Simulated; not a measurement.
# Bi2Ag2Cs4Br12, PBEsol: a self-consistent calculation at fixed positions

Program: an electronic-structure code (development build), plane waves with its own PAW datasets. The cell is strained, with displaced atoms. It was generated, and needn't be a real material.

## Input

Lengths are in Å, energies in eV and positions fractional. Keys for the starting density, mixing and convergence are left out.

```yaml
crystal:
  lattice:
    - [-5.446091, 0.000842, 5.634936]
    - [5.412562, -0.068953, 5.601406]
    - [-0.069796, 10.923069, -0.068111]
  atoms:
    - { symbol: Bi, position: [0.007972, 0.009666, 0.011368] }
    - { symbol: Bi, position: [0.508748, 0.489316, 0.484753] }
    - { symbol: Ag, position: [0.982268, 0.010569, 0.507851] }
    - { symbol: Ag, position: [0.526156, 0.508189, 0.999747] }
    - { symbol: Cs, position: [0.024912, 0.502874, 0.249054] }
    - { symbol: Cs, position: [0.510978, 0.01223, 0.753031] }
    - { symbol: Cs, position: [0.016148, 0.502058, 0.759151] }
    - { symbol: Cs, position: [0.503223, 0.974652, 0.23767] }
    - { symbol: Br, position: [0.016403, 0.978943, 0.245057] }
    - { symbol: Br, position: [0.496773, 0.508754, 0.747609] }
    - { symbol: Br, position: [0.243578, 0.773428, 0.980997] }
    - { symbol: Br, position: [0.756244, 0.262009, 0.504212] }
    - { symbol: Br, position: [0.021155, 0.971221, 0.752909] }
    - { symbol: Br, position: [0.505576, 0.514083, 0.266835] }
    - { symbol: Br, position: [0.26033, 0.761905, 0.492055] }
    - { symbol: Br, position: [0.765563, 0.255436, 0.991517] }
    - { symbol: Br, position: [0.276359, 0.239752, 0.996538] }
    - { symbol: Br, position: [0.730688, 0.769996, 0.498822] }
    - { symbol: Br, position: [0.27064, 0.24205, 0.490658] }
    - { symbol: Br, position: [0.726016, 0.749801, 0.994666] }
kpoints:
  mp_grid: { grid: [3, 3, 2], shift: [0.0, 0.0, 0.5] }
magnetization:
  spin_polarized: false
scf:
  occupations: { method: methfessel_paxton, width: 0.023 }
  lower_state_search: "off"
hamiltonian:
  pseudopotentials: { kind: paw }
  xc: pbesol
basis:
  ecutwfc: 420
```

## Result

- Free energy: -94729.6453 eV per cell, -4736.4823 eV per atom (its zero depends on the PAW datasets)
- Energy extrapolated to zero smearing: -94729.6453 eV per cell
- Valence electrons: 188
- k-points at the start of the run: 9
- Spin: not polarised

Electrons near each atom are the smooth valence density's integral over a sphere (radii in Å: Bi 1.40, Ag 1.40, Cs 1.40, Br 1.40). The spheres may overlap, only waves up to 11 Å⁻¹ are summed, and the values aren't ionic charges.

| Atom | Electrons |
|---|---|
| Bi 1 | 12.80 |
| Bi 2 | 12.89 |
| Ag 3 | 17.95 |
| Ag 4 | 17.99 |
| Cs 5 | 6.67 |
| Cs 6 | 6.68 |
| Cs 7 | 6.67 |
| Cs 8 | 6.68 |
| Br 9 | 6.14 |
| Br 10 | 6.09 |
| Br 11 | 6.15 |
| Br 12 | 6.18 |
| Br 13 | 6.10 |
| Br 14 | 6.25 |
| Br 15 | 6.08 |
| Br 16 | 6.15 |
| Br 17 | 6.07 |
| Br 18 | 6.09 |
| Br 19 | 6.09 |
| Br 20 | 6.13 |

Long-wave Fourier components of the smooth valence density, as its integral over the cell times exp(-iG·r), in electrons:

| h k l | d, Å | Re | Im |
|---|---|---|---|
| 0 0 1 | 10.922 | 0.79 | -0.30 |
| 1 0 0 | 7.832 | -2.93 | 2.30 |
| 0 1 0 | 7.784 | 1.97 | 1.73 |
| 0 1 -1 | 6.393 | -9.20 | 0.93 |
| 1 0 1 | 6.367 | -8.33 | 0.71 |
| 1 0 -1 | 6.363 | -6.90 | -1.56 |
| 0 1 1 | 6.286 | -6.93 | 3.13 |
| 1 1 0 | 5.618 | 53.7 | -5.10 |
| 0 0 2 | 5.461 | 53.3 | 3.18 |
| 1 -1 0 | 5.429 | 52.6 | -1.01 |
| 1 1 -1 | 5.021 | 0.22 | -6.00 |
| 1 1 1 | 4.971 | -3.44 | -6.23 |
| 1 -1 1 | 4.887 | 0.61 | -6.27 |
| 1 -1 -1 | 4.837 | -2.20 | -2.31 |

This state isn't known to be the ground state.
